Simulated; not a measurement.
# RbRe, PBE: a self-consistent calculation at fixed positions

Program: an electronic-structure code (development build), plane waves with its own PAW datasets. The cell is a known structure type with other elements put in, at an estimated volume. It was generated, and needn't be a real material.

## Input

Lengths are in Å, energies in eV and positions fractional. Keys for the starting density, mixing and convergence are left out.

```yaml
crystal:
  lattice:
    - [0.0, 3.14049, 3.14049]
    - [3.14049, 0.0, 3.14049]
    - [3.14049, 3.14049, 0.0]
  atoms:
    - { symbol: Rb, position: [0.0, 0.0, 0.0] }
    - { symbol: Re, position: [0.5, 0.5, 0.5] }
kpoints:
  mp_grid: { grid: [5, 5, 5], shift: [0.0, 0.0, 0.0] }
magnetization:
  spin_polarized: false
scf:
  occupations: { method: fermi_dirac }
  lower_state_search: "off"
hamiltonian:
  pseudopotentials: { kind: paw }
  xc: pbe
basis:
  ecutwfc: 420
```

## Result

- Free energy: -14127.2358 eV per cell, -7063.6179 eV per atom (its zero depends on the PAW datasets)
- Energy extrapolated to zero smearing: -14127.0965 eV per cell
- Valence electrons: 24
- k-points at the start of the run: 10
- Spin: not polarised

Electrons near each atom are the smooth valence density's integral over a sphere (radii in Å: Rb 1.40, Re 1.40). The spheres may overlap, only waves up to 11 Å⁻¹ are summed, and the values aren't ionic charges.

| Atom | Electrons |
|---|---|
| Rb 1 | 7.60 |
| Re 2 | 13.17 |

Long-wave Fourier components of the smooth valence density, as its integral over the cell times exp(-iG·r), in electrons:

| h k l | d, Å | Re | Im |
|---|---|---|---|
| 0 0 1 | 3.626 | -4.62 | 0.00 |
| 0 1 0 | 3.626 | -4.62 | 0.00 |
| 1 0 0 | 3.626 | -4.62 | 0.00 |
| 1 1 1 | 3.626 | -4.62 | 0.00 |
| 0 1 1 | 3.140 | 12.9 | 0.00 |
| 1 0 1 | 3.140 | 12.9 | 0.00 |
| 1 1 0 | 3.140 | 12.9 | 0.00 |
| 0 1 -1 | 2.221 | 7.98 | 0.00 |
| 1 0 -1 | 2.221 | 7.98 | 0.00 |
| 1 1 2 | 2.221 | 7.98 | 0.00 |
| 1 -1 0 | 2.221 | 7.98 | 0.00 |
| 1 2 1 | 2.221 | 7.98 | 0.00 |
| 2 1 1 | 2.221 | 7.98 | 0.00 |
| 0 1 2 | 1.894 | -2.63 | 0.00 |

This state isn't known to be the ground state.
